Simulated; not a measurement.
# Ge3BHf4O16, PBEsol: a self-consistent calculation at fixed positions

Program: an electronic-structure code (development build), plane waves with its own PAW datasets. The cell is a crystal's, with a point defect. It was generated, and needn't be a real material.

## Input

Lengths are in Å, energies in eV and positions fractional. Keys for the starting density, mixing and convergence are left out.

```yaml
crystal:
  lattice:
    - [-2.506791, 2.420304, 5.270076]
    - [4.893632, -0.041914, -0.036144]
    - [2.422962, 7.102561, -5.235559]
  atoms:
    - { symbol: Ge, position: [0.998574, 0.997227, 0.001653] }
    - { symbol: Ge, position: [0.499351, 0.997519, 0.502074] }
    - { symbol: B, position: [0.125851, 0.245518, 0.630089] }
    - { symbol: Ge, position: [0.623206, 0.245249, 0.124955] }
    - { symbol: Hf, position: [0.246883, 0.49511, 0.251916] }
    - { symbol: Hf, position: [0.743075, 0.506685, 0.746658] }
    - { symbol: Hf, position: [0.376247, 0.759336, 0.877712] }
    - { symbol: Hf, position: [0.875307, 0.753995, 0.374133] }
    - { symbol: O, position: [0.214553, 0.351716, 0.04775] }
    - { symbol: O, position: [0.717974, 0.357638, 0.552045] }
    - { symbol: O, position: [0.38174, 0.161731, 0.71456] }
    - { symbol: O, position: [0.881782, 0.155939, 0.216557] }
    - { symbol: O, position: [0.03831, 0.814696, 0.866133] }
    - { symbol: O, position: [0.533731, 0.806728, 0.377344] }
    - { symbol: O, position: [0.125111, 0.519178, 0.447246] }
    - { symbol: O, position: [0.615915, 0.506742, 0.95059] }
    - { symbol: O, position: [0.407444, 0.88769, 0.078987] }
    - { symbol: O, position: [0.914991, 0.89857, 0.57823] }
    - { symbol: O, position: [0.243021, 0.095641, 0.409162] }
    - { symbol: O, position: [0.747501, 0.089186, 0.908627] }
    - { symbol: O, position: [0.080025, 0.437989, 0.752458] }
    - { symbol: O, position: [0.593201, 0.435761, 0.258482] }
    - { symbol: O, position: [0.00457, 0.744993, 0.171358] }
    - { symbol: O, position: [0.510119, 0.742833, 0.676716] }
kpoints:
  mp_grid: { grid: [3, 4, 2], shift: [0.5, 0.0, 0.5] }
magnetization:
  spin_polarized: false
scf:
  occupations: { method: gaussian, width: 0.0125 }
  lower_state_search: "off"
hamiltonian:
  pseudopotentials: { kind: paw }
  xc: pbesol
basis:
  ecutwfc: 420
```

## Result

- Free energy: -84297.3831 eV per cell, -3512.3910 eV per atom (its zero depends on the PAW datasets)
- Energy extrapolated to zero smearing: -84297.3827 eV per cell
- Valence electrons: 245
- k-points at the start of the run: 12
- Spin: not polarised

Electrons near each atom are the smooth valence density's integral over a sphere (radii in Å: Ge 1.40, B 1.15, Hf 1.40, O 0.95). The spheres may overlap, only waves up to 11 Å⁻¹ are summed, and the values aren't ionic charges.

| Atom | Electrons |
|---|---|
| Ge 1 | 14.88 |
| Ge 2 | 14.71 |
| B 3 | 2.51 |
| Ge 4 | 14.64 |
| Hf 5 | 24.27 |
| Hf 6 | 24.33 |
| Hf 7 | 24.26 |
| Hf 8 | 24.28 |
| O 9 | 5.81 |
| O 10 | 5.78 |
| O 11 | 5.69 |
| O 12 | 5.81 |
| O 13 | 5.77 |
| O 14 | 5.82 |
| O 15 | 5.64 |
| O 16 | 5.79 |
| O 17 | 5.83 |
| O 18 | 5.68 |
| O 19 | 5.78 |
| O 20 | 5.81 |
| O 21 | 5.63 |
| O 22 | 5.79 |
| O 23 | 5.84 |
| O 24 | 5.80 |

Long-wave Fourier components of the smooth valence density, as its integral over the cell times exp(-iG·r), in electrons:

| h k l | d, Å | Re | Im |
|---|---|---|---|
| 0 0 1 | 8.647 | 6.69 | -7.29 |
| 1 0 0 | 5.654 | -7.34 | 7.07 |
| 1 0 -1 | 5.243 | 10.6 | 1.49 |
| 1 -1 -1 | 4.459 | -21.6 | 28.1 |
| 0 1 0 | 4.409 | -17.6 | 30.1 |
| 1 0 1 | 4.346 | -19.2 | -29.3 |
| 0 0 2 | 4.324 | -18.3 | 26.9 |
| 1 -1 0 | 4.304 | -4.66 | -6.97 |
| 0 1 1 | 4.224 | -6.06 | -6.00 |
| 1 0 -2 | 3.829 | -8.71 | -7.28 |
| 1 -1 -2 | 3.692 | 5.28 | -5.20 |
| 0 1 -1 | 3.686 | 8.90 | -6.64 |
| 1 -1 1 | 3.442 | 9.09 | 0.12 |
| 0 1 2 | 3.383 | 8.73 | 2.24 |

This state isn't known to be the ground state.
